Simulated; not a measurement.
# Br8Pa2, PBE: a self-consistent calculation at fixed positions

Program: an electronic-structure code (development build), plane waves with its own PAW datasets. The cell is a known structure type with other elements put in, at an estimated volume. It was generated, and needn't be a real material.

## Input

Lengths are in Å, energies in eV and positions fractional. Keys for the starting density, mixing and convergence are left out.

```yaml
crystal:
  lattice:
    - [-4.442885, 4.442885, 3.967676]
    - [4.442885, -4.442885, 3.967676]
    - [4.442885, 4.442885, -3.967676]
  atoms:
    - { symbol: Br, position: [0.352, 0.795, 0.557] }
    - { symbol: Br, position: [0.795, 0.738, 0.443] }
    - { symbol: Br, position: [0.738, 0.795, 0.943] }
    - { symbol: Br, position: [0.795, 0.352, 0.057] }
    - { symbol: Br, position: [0.648, 0.205, 0.443] }
    - { symbol: Br, position: [0.205, 0.648, 0.943] }
    - { symbol: Br, position: [0.262, 0.205, 0.057] }
    - { symbol: Br, position: [0.205, 0.262, 0.557] }
    - { symbol: Pa, position: [0.125, 0.875, 0.25] }
    - { symbol: Pa, position: [0.875, 0.125, 0.75] }
kpoints:
  mp_grid: { grid: [3, 3, 3], shift: [0.0, 0.0, 0.0] }
magnetization:
  spin_polarized: false
scf:
  occupations: { method: fermi_dirac }
  lower_state_search: "off"
hamiltonian:
  pseudopotentials: { kind: paw }
  xc: pbe
basis:
  ecutwfc: 420
```

## Result

- Free energy: -49575.3517 eV per cell, -4957.5352 eV per atom (its zero depends on the PAW datasets)
- Energy extrapolated to zero smearing: -49575.0495 eV per cell
- Valence electrons: 82
- k-points at the start of the run: 6
- Spin: not polarised

Electrons near each atom are the smooth valence density's integral over a sphere (radii in Å: Br 1.40, Pa 1.40). The spheres may overlap, only waves up to 11 Å⁻¹ are summed, and the values aren't ionic charges.

| Atom | Electrons |
|---|---|
| Br 1 | 6.11 |
| Br 2 | 6.11 |
| Br 3 | 6.11 |
| Br 4 | 6.11 |
| Br 5 | 6.11 |
| Br 6 | 6.11 |
| Br 7 | 6.11 |
| Br 8 | 6.11 |
| Pa 9 | 9.62 |
| Pa 10 | 9.62 |

Long-wave Fourier components of the smooth valence density, as its integral over the cell times exp(-iG·r), in electrons:

| h k l | d, Å | Re | Im |
|---|---|---|---|
| 0 1 0 | 5.919 | 12.2 | 0.00 |
| 0 1 -1 | 5.919 | -12.2 | 0.00 |
| 1 0 0 | 5.919 | 12.2 | 0.00 |
| 1 0 -1 | 5.919 | 12.2 | 0.00 |
| 1 -1 -1 | 4.443 | 19.8 | 0.00 |
| 1 -1 1 | 4.443 | -19.8 | 0.00 |
| 0 1 1 | 3.553 | 0.40 | 0.00 |
| 1 -2 0 | 3.553 | -0.40 | 0.00 |
| 1 -2 1 | 3.553 | -0.40 | 0.00 |
| 2 -1 -1 | 3.553 | 0.40 | 0.00 |
| 0 1 -2 | 3.553 | -0.40 | 0.00 |
| 1 0 1 | 3.553 | -0.40 | 0.00 |
| 1 0 -2 | 3.553 | -0.40 | 0.00 |
| 2 -1 0 | 3.553 | -0.40 | 0.00 |

This state isn't known to be the ground state.
